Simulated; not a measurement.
# N2Sm2, PBE: a self-consistent calculation at fixed positions

Program: an electronic-structure code (development build), plane waves with its own PAW datasets. The cell matches entry 1537955 of the Crystallography Open Database, at 0.987 times its volume per atom.

## Input

Lengths are in Å, energies in eV and positions fractional. Keys for the starting density, mixing and convergence are left out.

```yaml
crystal:
  lattice:
    - [2.50333197, 5.00666395, 2.50333197]
    - [2.50333197, 0.0, 2.50333197]
    - [-2.50333197, 0.0, 2.50333197]
  atoms:
    - { symbol: "N", position: [0.0, 0.0, 0.0] }
    - { symbol: "N", position: [0.5, 0.0, 0.5] }
    - { symbol: Sm, position: [0.0, 0.5, 0.5], spin: 5.0 }
    - { symbol: Sm, position: [0.5, 0.5, 0.0], spin: 5.0 }
kpoints:
  mp_grid: { grid: [4, 6, 5], shift: [0.0, 0.5, 0.0] }
magnetization:
  spin_polarized: true
scf:
  occupations: { method: methfessel_paxton, width: 0.0668 }
hamiltonian:
  pseudopotentials: { kind: paw }
  xc: pbe
basis:
  ecutwfc: 420
```

## Result

- Free energy: -17261.4229 eV per cell, -4315.3557 eV per atom (its zero depends on the PAW datasets)
- Energy extrapolated to zero smearing: -17261.4231 eV per cell
- Valence electrons: 42
- k-points at the start of the run: 60 (the crystal's symmetry wasn't imposed)
- Spin: collinear
- Total spin moment of the cell: about 10.0 μB

Electrons near each atom are the smooth valence density's integral over a sphere (radii in Å: N 1.02, Sm 1.40). The spheres may overlap, only waves up to 11 Å⁻¹ are summed, and the values aren't ionic charges. The spin moments are the program's own, from other spheres that don't overlap.

| Atom | Electrons | Spin moment, μB |
|---|---|---|
| N 1 | 4.77 | -0.34 |
| N 2 | 4.78 | -0.30 |
| Sm 3 | 13.82 | 5.05 |
| Sm 4 | 13.81 | 5.05 |

Long-wave Fourier components of the smooth valence density, as its integral over the cell times exp(-iG·r), in electrons:

| h k l | d, Å | Re | Im |
|---|---|---|---|
| 0 1 0 | 2.891 | -9.97 | 0.00 |
| 1 0 1 | 2.891 | -9.97 | 0.00 |
| 1 0 -1 | 2.891 | -9.97 | 0.00 |
| 2 1 0 | 2.891 | -9.97 | 0.00 |
| 2 0 0 | 2.503 | 20.1 | 0.00 |
| 1 1 1 | 2.503 | 20.1 | 0.00 |
| 1 1 -1 | 2.503 | 20.1 | 0.00 |
| 1 -1 1 | 1.770 | 11.0 | 0.00 |
| 1 -1 -1 | 1.770 | 11.0 | 0.00 |
| 3 1 1 | 1.770 | 11.0 | 0.00 |
| 3 1 -1 | 1.770 | 11.0 | 0.00 |
| 0 0 2 | 1.770 | 11.0 | 0.00 |
| 2 2 0 | 1.770 | 11.0 | 0.00 |
| 3 0 0 | 1.669 | 0.02 | 0.00 |

This state isn't known to be the ground state. An open f shell has many self-consistent states, and a run often ends in a higher one.
